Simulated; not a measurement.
# Cs2I6Zr2, RPBE: a self-consistent calculation at fixed positions

Program: an electronic-structure code (development build), plane waves with its own PAW datasets. The cell is a known structure type with other elements put in, then strained and with its atoms displaced. It was generated, and needn't be a real material.

## Input

Lengths are in Å, energies in eV and positions fractional. Keys for the starting density, mixing and convergence are left out.

```yaml
crystal:
  lattice:
    - [8.240504, -0.017498, 0.09405]
    - [-4.135406, 7.140245, -0.024391]
    - [0.079902, 0.022204, 6.972036]
  atoms:
    - { symbol: Cs, position: [0.352429, 0.674477, 0.751198] }
    - { symbol: Cs, position: [0.685312, 0.342607, 0.247706] }
    - { symbol: I, position: [0.152453, 0.822711, 0.237909] }
    - { symbol: I, position: [0.340853, 0.180854, 0.761047] }
    - { symbol: I, position: [0.167487, 0.326155, 0.256518] }
    - { symbol: I, position: [0.827722, 0.160399, 0.745356] }
    - { symbol: I, position: [0.669352, 0.839208, 0.243365] }
    - { symbol: I, position: [0.82779, 0.672497, 0.748259] }
    - { symbol: Zr, position: [0.984243, 0.007737, 0.000725] }
    - { symbol: Zr, position: [0.99999, 0.990818, 0.506122] }
kpoints:
  mp_grid: { grid: [3, 3, 3], shift: [0.0, 0.5, 0.5] }
magnetization:
  spin_polarized: false
scf:
  occupations: { method: fermi_dirac }
  lower_state_search: "off"
hamiltonian:
  pseudopotentials: { kind: paw }
  xc: rpbe
basis:
  ecutwfc: 420
```

## Result

- Free energy: -64883.9649 eV per cell, -6488.3965 eV per atom (its zero depends on the PAW datasets)
- Energy extrapolated to zero smearing: -64883.7629 eV per cell
- Valence electrons: 144
- k-points at the start of the run: 14
- Spin: not polarised

Electrons near each atom are the smooth valence density's integral over a sphere (radii in Å: Cs 1.40, I 1.40, Zr 1.40). The spheres may overlap, only waves up to 11 Å⁻¹ are summed, and the values aren't ionic charges.

| Atom | Electrons |
|---|---|
| Cs 1 | 6.69 |
| Cs 2 | 6.69 |
| I 3 | 15.16 |
| I 4 | 15.15 |
| I 5 | 15.18 |
| I 6 | 15.18 |
| I 7 | 15.19 |
| I 8 | 15.19 |
| Zr 9 | 10.06 |
| Zr 10 | 10.03 |

Long-wave Fourier components of the smooth valence density, as its integral over the cell times exp(-iG·r), in electrons:

| h k l | d, Å | Re | Im |
|---|---|---|---|
| 1 -1 0 | 7.148 | 31.1 | 1.89 |
| 0 1 0 | 7.131 | 28.8 | 0.28 |
| 1 0 0 | 7.121 | 28.6 | 3.58 |
| 0 0 1 | 6.971 | 1.78 | 0.39 |
| 1 0 1 | 5.039 | -15.0 | -3.70 |
| 1 -1 1 | 5.032 | 12.8 | 1.62 |
| 0 1 1 | 5.001 | 15.1 | 0.80 |
| 0 1 -1 | 4.969 | -12.6 | -0.22 |
| 1 -1 -1 | 4.949 | -12.8 | -1.84 |
| 1 0 -1 | 4.925 | 13.3 | 3.19 |
| 1 -2 0 | 4.126 | -0.06 | 3.87 |
| 2 -1 0 | 4.119 | -0.31 | -1.38 |
| 1 1 0 | 4.110 | -0.12 | 4.06 |
| 2 -1 1 | 3.583 | -5.36 | 2.18 |

This state isn't known to be the ground state.
